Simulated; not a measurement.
# CuMg3F12K4, PBE +U: a self-consistent calculation at fixed positions

Program: an electronic-structure code (development build), plane waves with its own PAW datasets. The cell is a crystal's, with a point defect. It was generated, and needn't be a real material.

## Input

Lengths are in Å, energies in eV and positions fractional. Keys for the starting density, mixing and convergence are left out.

```yaml
crystal:
  lattice:
    - [3.99121038, 3.99121038, 0.0]
    - [-3.99121038, 3.99121038, 0.0]
    - [0.0, 0.0, 7.98242077]
  atoms:
    - { symbol: Cu, position: [0.0, 0.0, 0.0], spin: 1.0 }
    - { symbol: Mg, position: [0.0, 0.0, 0.5] }
    - { symbol: Mg, position: [0.5, 0.5, 0.0] }
    - { symbol: Mg, position: [0.5, 0.5, 0.5] }
    - { symbol: F, position: [0.255084298, 0.744915702, 0.0] }
    - { symbol: F, position: [0.25, 0.75, 0.5] }
    - { symbol: F, position: [0.744915702, 0.255084298, 0.0] }
    - { symbol: F, position: [0.75, 0.25, 0.5] }
    - { symbol: F, position: [0.255084298, 0.255084298, 0.0] }
    - { symbol: F, position: [0.25, 0.25, 0.5] }
    - { symbol: F, position: [0.744915702, 0.744915702, 0.0] }
    - { symbol: F, position: [0.75, 0.75, 0.5] }
    - { symbol: F, position: [0.0, 0.0, 0.255084298] }
    - { symbol: F, position: [0.0, 0.0, 0.744915702] }
    - { symbol: F, position: [0.5, 0.5, 0.25] }
    - { symbol: F, position: [0.5, 0.5, 0.75] }
    - { symbol: K, position: [0.5, 0.0, 0.25] }
    - { symbol: K, position: [0.5, 0.0, 0.75] }
    - { symbol: K, position: [0.0, 0.5, 0.25] }
    - { symbol: K, position: [0.0, 0.5, 0.75] }
kpoints:
  mp_grid: { grid: [3, 3, 3], shift: [0.0, 0.0, 0.0] }
magnetization:
  spin_polarized: true
scf:
  occupations: { method: gaussian, width: 0.0124 }
hamiltonian:
  pseudopotentials: { kind: paw }
  xc: pbe
  hubbard:
    projectors: all-electron-ortho-atomic
    sites: [{ species: Cu, l: d, u_eff: 5.23 }]
basis:
  ecutwfc: 420
```

## Result

- Free energy: -28273.1144 eV per cell, -1413.6557 eV per atom (its zero depends on the PAW datasets)
- Energy extrapolated to zero smearing: -28273.1144 eV per cell
- Valence electrons: 169
- k-points at the start of the run: 14 (the crystal's symmetry wasn't imposed)
- Spin: collinear
- Total spin moment of the cell: about 1.0 μB

Electrons near each atom are the smooth valence density's integral over a sphere (radii in Å: Cu 1.40, Mg 1.40, F 0.96, K 1.40). The spheres may overlap, only waves up to 11 Å⁻¹ are summed, and the values aren't ionic charges. The spin moments are the program's own, from other spheres that don't overlap.

| Atom | Electrons | Spin moment, μB |
|---|---|---|
| Cu 1 | 18.56 | 0.83 |
| Mg 2 | 9.95 | 0.00 |
| Mg 3 | 10.03 | 0.00 |
| Mg 4 | 9.86 | 0.00 |
| F 5 | 6.75 | 0.01 |
| F 6 | 6.76 | 0.00 |
| F 7 | 6.75 | 0.01 |
| F 8 | 6.76 | 0.00 |
| F 9 | 6.74 | 0.05 |
| F 10 | 6.76 | 0.00 |
| F 11 | 6.74 | 0.05 |
| F 12 | 6.76 | 0.00 |
| F 13 | 6.75 | 0.01 |
| F 14 | 6.75 | 0.01 |
| F 15 | 6.76 | 0.00 |
| F 16 | 6.76 | 0.00 |
| K 17 | 7.87 | 0.00 |
| K 18 | 7.87 | 0.00 |
| K 19 | 7.87 | 0.00 |
| K 20 | 7.87 | 0.00 |

Eigenvalues of the Hubbard occupation matrices (spin up; spin down):

- Cu 1 3d: 0.99 0.99 1.00 1.00 1.00; 0.18 1.00 1.00 1.00 1.00

Long-wave Fourier components of the smooth valence density, as its integral over the cell times exp(-iG·r), in electrons:

| h k l | d, Å | Re | Im |
|---|---|---|---|
| 0 0 1 | 7.982 | 8.27 | 0.00 |
| 0 1 0 | 5.644 | 7.65 | 0.00 |
| 1 0 0 | 5.644 | 7.65 | 0.00 |
| 0 1 1 | 4.609 | 7.01 | 0.00 |
| 0 1 -1 | 4.609 | 7.01 | 0.00 |
| 1 0 1 | 4.609 | 7.01 | 0.00 |
| 1 0 -1 | 4.609 | 7.01 | 0.00 |
| 0 0 2 | 3.991 | 39.2 | 0.00 |
| 1 1 0 | 3.991 | 39.3 | 0.00 |
| 1 -1 0 | 3.991 | 39.2 | 0.00 |
| 1 1 1 | 3.570 | 7.45 | 0.00 |
| 1 1 -1 | 3.570 | 7.45 | 0.00 |
| 1 -1 1 | 3.570 | 7.33 | 0.00 |
| 1 -1 -1 | 3.570 | 7.33 | 0.00 |

This state isn't known to be the ground state.
